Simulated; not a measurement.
# Se2MnSc, r2SCAN: a self-consistent calculation at fixed positions

Program: an electronic-structure code (development build), plane waves with its own PAW datasets. The cell is a known structure type with other elements put in, then strained and with its atoms displaced. It was generated, and needn't be a real material.

## Input

Lengths are in Å, energies in eV and positions fractional. Keys for the starting density, mixing and convergence are left out.

```yaml
crystal:
  lattice:
    - [1.977053, 3.597072, -0.193866]
    - [-1.943718, 3.577826, -0.174585]
    - [-0.031495, -0.347468, 6.432533]
  atoms:
    - { symbol: Se, position: [0.330208, 0.359536, 0.776387] }
    - { symbol: Se, position: [0.72223, 0.65901, 0.248674] }
    - { symbol: Mn, position: [0.327683, 0.355716, 0.413397] }
    - { symbol: Sc, position: [0.02215, 0.979913, 0.982065] }
kpoints:
  mp_grid: { grid: [5, 5, 3], shift: [0.0, 0.0, 0.0] }
magnetization:
  spin_polarized: false
scf:
  occupations: { method: fermi_dirac }
  lower_state_search: "off"
hamiltonian:
  pseudopotentials: { kind: paw }
  xc: r2scan
basis:
  ecutwfc: 500
```

## Result

- Free energy: -17002.8813 eV per cell, -4250.7203 eV per atom (its zero depends on the PAW datasets)
- Energy extrapolated to zero smearing: -17002.8101 eV per cell
- Valence electrons: 58
- k-points at the start of the run: 38
- Spin: not polarised

Electrons near each atom are the smooth valence density's integral over a sphere (radii in Å: Se 1.40, Mn 1.40, Sc 1.40). The spheres may overlap, only waves up to 11 Å⁻¹ are summed, and the values aren't ionic charges.

| Atom | Electrons |
|---|---|
| Se 1 | 15.29 |
| Se 2 | 15.22 |
| Mn 3 | 14.40 |
| Sc 4 | 9.48 |

Long-wave Fourier components of the smooth valence density, as its integral over the cell times exp(-iG·r), in electrons:

| h k l | d, Å | Re | Im |
|---|---|---|---|
| 0 0 1 | 6.406 | 0.14 | -6.16 |
| 1 1 0 | 3.572 | -10.9 | 13.4 |
| 1 0 0 | 3.450 | -6.16 | -9.64 |
| 0 1 0 | 3.424 | -14.0 | -7.13 |
| 1 1 -1 | 3.269 | 22.9 | -14.2 |
| 0 0 2 | 3.203 | -10.7 | 14.6 |
| 1 0 -1 | 3.115 | -6.19 | 5.74 |
| 0 1 -1 | 3.075 | -2.72 | 3.46 |
| 1 1 1 | 2.989 | -3.33 | 0.42 |
| 0 1 1 | 2.968 | 23.3 | 9.47 |
| 1 0 1 | 2.966 | 24.6 | 5.36 |
| 1 1 -2 | 2.520 | 24.5 | 5.02 |
| 1 0 -2 | 2.419 | -1.20 | -1.81 |
| 0 1 -2 | 2.390 | 4.36 | 1.94 |

This state isn't known to be the ground state.
